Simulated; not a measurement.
# Np2Fe4, a composed functional: a self-consistent calculation at fixed positions

Program: an electronic-structure code (development build), plane waves with its own PAW datasets. The cell matches entry 1522347 of the Crystallography Open Database, at 1.015 times its volume per atom.

## Input

Lengths are in Å, energies in eV and positions fractional. Keys for the starting density, mixing and convergence are left out.

```yaml
crystal:
  lattice:
    - [0.0, 3.590252, 3.590252]
    - [3.590252, 0.0, 3.590252]
    - [3.590252, 3.590252, 0.0]
  atoms:
    - { symbol: Np, position: [0.0, 0.0, 0.0] }
    - { symbol: Np, position: [0.25, 0.25, 0.25] }
    - { symbol: Fe, position: [0.625, 0.625, 0.625] }
    - { symbol: Fe, position: [0.125, 0.625, 0.625] }
    - { symbol: Fe, position: [0.625, 0.625, 0.125] }
    - { symbol: Fe, position: [0.625, 0.125, 0.625] }
kpoints:
  mp_grid: { grid: [4, 4, 4], shift: [0.0, 0.0, 0.0] }
magnetization:
  spin_polarized: false
scf:
  occupations: { method: fermi_dirac }
  lower_state_search: standard
hamiltonian:
  pseudopotentials: { kind: paw }
  xc: { exchange: r2scan, correlation: pbesol }
basis:
  ecutwfc: 500
```

## Result

- Free energy: -47130.7284 eV per cell, -7855.1214 eV per atom (its zero depends on the PAW datasets)
- Energy extrapolated to zero smearing: -47130.4690 eV per cell
- Valence electrons: 94
- k-points at the start of the run: 8
- Spin: not polarised

Electrons near each atom are the smooth valence density's integral over a sphere (radii in Å: Np 1.40, Fe 1.40). The spheres may overlap, only waves up to 11 Å⁻¹ are summed, and the values aren't ionic charges.

| Atom | Electrons |
|---|---|
| Np 1 | 12.25 |
| Np 2 | 12.25 |
| Fe 3 | 15.95 |
| Fe 4 | 15.95 |
| Fe 5 | 15.95 |
| Fe 6 | 15.95 |

Long-wave Fourier components of the smooth valence density, as the integral over the cell of the density times exp(-iG·r), in electrons:

| h k l | d, Å | Re | Im |
|---|---|---|---|
| 0 0 1 | 4.146 | -9.42 | 9.42 |
| 0 1 0 | 4.146 | -9.42 | 9.42 |
| 1 0 0 | 4.146 | -9.42 | 9.42 |
| 1 1 1 | 4.146 | -9.42 | -9.42 |
| 0 1 -1 | 2.539 | 9.61 | 0.00 |
| 1 0 -1 | 2.539 | 9.61 | 0.00 |
| 1 1 2 | 2.539 | 9.61 | 0.00 |
| 1 2 1 | 2.539 | 9.61 | 0.00 |
| 1 -1 0 | 2.539 | 9.61 | 0.00 |
| 2 1 1 | 2.539 | 9.61 | 0.00 |
| 0 1 2 | 2.165 | 16.2 | 16.2 |
| 0 2 1 | 2.165 | 16.2 | 16.2 |
| 1 0 2 | 2.165 | 16.2 | 16.2 |
| 1 1 -1 | 2.165 | 16.2 | -16.2 |

This state isn't known to be the ground state. Spin polarisation was switched off, and a magnetic state may lie much lower.
